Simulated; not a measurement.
# SnCoS4Cu2, r2SCAN +U: a self-consistent calculation at fixed positions

Program: an electronic-structure code (development build), plane waves with its own PAW datasets. The cell is strained, with displaced atoms. It was generated, and needn't be a real material.

## Input

Lengths are in Å, energies in eV and positions fractional. Keys for the starting density, mixing and convergence are left out.

```yaml
crystal:
  lattice:
    - [-0.029376, 5.208414, -0.000516]
    - [5.32511, -0.029376, -0.011591]
    - [2.659455, 2.590035, -5.399204]
  atoms:
    - { symbol: Sn, position: [0.503859, 0.491662, 0.970047] }
    - { symbol: Co, position: [0.008933, 0.001667, 0.991357] }
    - { symbol: S, position: [0.373164, 0.355344, 0.746592] }
    - { symbol: S, position: [0.607944, 0.084918, 0.315345] }
    - { symbol: S, position: [0.871001, 0.911458, 0.698854] }
    - { symbol: S, position: [0.119174, 0.611394, 0.26561] }
    - { symbol: Cu, position: [0.804503, 0.246103, 0.476886] }
    - { symbol: Cu, position: [0.233306, 0.737913, 0.51738] }
kpoints:
  mp_grid: { grid: [4, 4, 4], shift: [0.0, 0.5, 0.0] }
magnetization:
  spin_polarized: true
scf:
  occupations: { method: fermi_dirac }
hamiltonian:
  pseudopotentials: { kind: paw }
  xc: r2scan
  hubbard:
    projectors: all-electron-ortho-atomic
    sites:
      - { species: Co, l: d, u: 2.99, j: 0.49 }
      - { species: Cu, l: d, u: 2.07, j: 0.57 }
basis:
  ecutwfc: 500
```

## Result

- Free energy: -28056.7680 eV per cell, -3507.0960 eV per atom (its zero depends on the PAW datasets)
- Energy extrapolated to zero smearing: -28056.7669 eV per cell
- Valence electrons: 93
- k-points at the start of the run: 32
- Spin: collinear
- Total spin moment of the cell: about 3.0 μB

Electrons near each atom are the smooth valence density's integral over a sphere (radii in Å: Sn 1.40, Co 1.39, S 1.32, Cu 1.40). The spheres may overlap, only waves up to 11 Å⁻¹ are summed, and the values aren't ionic charges. The spin moments are the program's own, from other spheres that don't overlap.

| Atom | Electrons | Spin moment, μB |
|---|---|---|
| Sn 1 | 12.45 | 0.00 |
| Co 2 | 16.27 | 2.46 |
| S 3 | 5.70 | 0.03 |
| S 4 | 5.52 | 0.04 |
| S 5 | 5.85 | 0.03 |
| S 6 | 5.61 | 0.04 |
| Cu 7 | 19.58 | 0.03 |
| Cu 8 | 18.95 | 0.04 |

Long-wave Fourier components of the smooth valence density, as the integral over the cell of the density times exp(-iG·r), in electrons:

| h k l | d, Å | Re | Im |
|---|---|---|---|
| 0 0 1 | 5.393 | -12.0 | 2.42 |
| 0 1 1 | 4.783 | 0.52 | -1.50 |
| 0 1 0 | 4.766 | 4.53 | -1.28 |
| 1 0 1 | 4.691 | 0.70 | -3.38 |
| 1 0 0 | 4.690 | 11.1 | -1.65 |
| 1 -1 0 | 3.744 | -7.69 | 5.07 |
| 1 1 1 | 3.703 | -8.57 | 2.37 |
| 1 -1 -1 | 3.080 | 48.3 | -19.6 |
| 1 -1 1 | 3.071 | 50.5 | 6.75 |
| 1 1 2 | 3.057 | 49.7 | -7.64 |
| 1 1 0 | 3.048 | 48.0 | 8.07 |
| 0 1 2 | 2.986 | 13.3 | -1.35 |
| 0 1 -1 | 2.974 | 6.32 | -0.07 |
| 1 0 2 | 2.959 | 4.13 | -3.25 |

This state isn't known to be the ground state.
